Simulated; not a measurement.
# BaP, r2SCANh: a self-consistent calculation at fixed positions

Program: an electronic-structure code (development build), plane waves with its own PAW datasets. The system is an isolated atom, molecule or cluster in a periodic box.

## Input

Lengths are in Å, energies in eV and positions fractional. Keys for the starting density, mixing and convergence are left out.

```yaml
crystal:
  lattice:
    - [10.796486, 0.0, 0.0]
    - [0.0, 10.796486, 0.0]
    - [0.0, 0.0, 10.796486]
  atoms:
    - { symbol: Ba, position: [0.5, 0.5, 0.365493165], spin: 0.5 }
    - { symbol: P, position: [0.5, 0.5, 0.634506835], spin: 0.5 }
kpoints:
  mp_grid: { grid: [1, 1, 1], shift: [0, 0, 0] }
magnetization:
  spin_polarized: true
scf:
  occupations: { method: gaussian, width: 0.0224 }
hamiltonian:
  pseudopotentials: { kind: paw }
  xc: r2scanh
basis:
  ecutwfc: 500
```

## Result

- Free energy: -6720.5234 eV per cell, -3360.2617 eV per atom (its zero depends on the PAW datasets)
- Valence electrons: 15
- Spin: collinear
- Total spin moment of the cell: about 1.0 μB

Electrons near each atom are the smooth valence density's integral over a sphere (radii in Å: Ba 1.40, P 1.39). The spheres may overlap, only waves up to 11 Å⁻¹ are summed, and the values aren't ionic charges. The spin moments are the program's own, from other spheres that don't overlap.

| Atom | Electrons | Spin moment, μB |
|---|---|---|
| Ba 1 | 7.37 | -0.01 |
| P 2 | 4.06 | 0.66 |

Long-wave Fourier components of the smooth valence density, as its integral over the cell times exp(-iG·r), in electrons:

| h k l | d, Å | Re | Im |
|---|---|---|---|
| 0 0 1 | 10.796 | -9.11 | -2.25 |
| 0 1 0 | 10.796 | -13.7 | 0.00 |
| 1 0 0 | 10.796 | -13.7 | 0.00 |
| 0 1 1 | 7.634 | 8.35 | 2.23 |
| 0 1 -1 | 7.634 | 8.35 | -2.23 |
| 1 0 1 | 7.634 | 8.35 | 2.23 |
| 1 0 -1 | 7.634 | 8.35 | -2.23 |
| 1 1 0 | 7.634 | 12.8 | 0.00 |
| 1 -1 0 | 7.634 | 12.5 | 0.00 |
| 1 1 1 | 6.233 | -7.77 | -2.14 |
| 1 1 -1 | 6.233 | -7.77 | 2.14 |
| 1 -1 1 | 6.233 | -7.59 | -2.23 |
| 1 -1 -1 | 6.233 | -7.59 | 2.23 |
| 0 0 2 | 5.398 | -0.99 | 2.36 |

This state isn't known to be the ground state.
